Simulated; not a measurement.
# P4Cu2Y2, RPBE: a self-consistent calculation at fixed positions

Program: an electronic-structure code (development build), plane waves with its own PAW datasets. The cell is strained, with displaced atoms. It was generated, and needn't be a real material.

## Input

Lengths are in Å, energies in eV and positions fractional. Keys for the starting density, mixing and convergence are left out.

```yaml
crystal:
  lattice:
    - [2.71623, 2.734484, 0.000853]
    - [2.707745, -2.726089, 0.002448]
    - [-0.006049, 0.002892, -9.885127]
  atoms:
    - { symbol: P, position: [0.253099, 0.210223, 0.010513] }
    - { symbol: P, position: [0.717476, 0.685106, 0.009888] }
    - { symbol: Cu, position: [0.236573, 0.257209, 0.499638] }
    - { symbol: Cu, position: [0.795371, 0.716675, 0.494273] }
    - { symbol: "Y", position: [0.234591, 0.740759, 0.758479] }
    - { symbol: "Y", position: [0.791291, 0.268035, 0.230123] }
    - { symbol: P, position: [0.257074, 0.748247, 0.362777] }
    - { symbol: P, position: [0.749891, 0.256847, 0.633177] }
kpoints:
  mp_grid: { grid: [5, 5, 2], shift: [0.0, 0.0, 0.5] }
magnetization:
  spin_polarized: false
scf:
  occupations: { method: fermi_dirac }
  lower_state_search: "off"
hamiltonian:
  pseudopotentials: { kind: paw }
  xc: rpbe
basis:
  ecutwfc: 420
```

## Result

- Free energy: -24013.4515 eV per cell, -3001.6814 eV per atom (its zero depends on the PAW datasets)
- Energy extrapolated to zero smearing: -24013.4164 eV per cell
- Valence electrons: 80
- k-points at the start of the run: 25
- Spin: not polarised

Electrons near each atom are the smooth valence density's integral over a sphere (radii in Å: P 1.39, Cu 1.40, Y 1.40). The spheres may overlap, only waves up to 11 Å⁻¹ are summed, and the values aren't ionic charges.

| Atom | Electrons |
|---|---|
| P 1 | 4.35 |
| P 2 | 4.36 |
| Cu 3 | 18.99 |
| Cu 4 | 19.02 |
| Y 5 | 8.78 |
| Y 6 | 8.88 |
| P 7 | 4.81 |
| P 8 | 4.80 |

Long-wave Fourier components of the smooth valence density, as its integral over the cell times exp(-iG·r), in electrons:

| h k l | d, Å | Re | Im |
|---|---|---|---|
| 0 0 1 | 9.885 | -32.0 | -1.32 |
| 0 0 2 | 4.943 | 24.3 | -0.75 |
| 1 0 0 | 3.854 | 7.55 | -0.79 |
| 0 1 0 | 3.842 | -5.78 | -0.49 |
| 1 0 -1 | 3.591 | -14.9 | 2.00 |
| 1 0 1 | 3.590 | 2.96 | -0.11 |
| 0 1 -1 | 3.583 | 11.7 | -0.64 |
| 0 1 1 | 3.580 | -4.53 | 0.23 |
| 0 0 3 | 3.295 | -25.6 | -2.71 |
| 1 0 -2 | 3.040 | -1.38 | -0.24 |
| 1 0 2 | 3.039 | 7.65 | -0.28 |
| 0 1 -2 | 3.035 | 3.44 | -0.68 |
| 0 1 2 | 3.032 | -9.54 | -0.65 |
| 1 -1 0 | 2.730 | 16.6 | -4.99 |

This state isn't known to be the ground state.
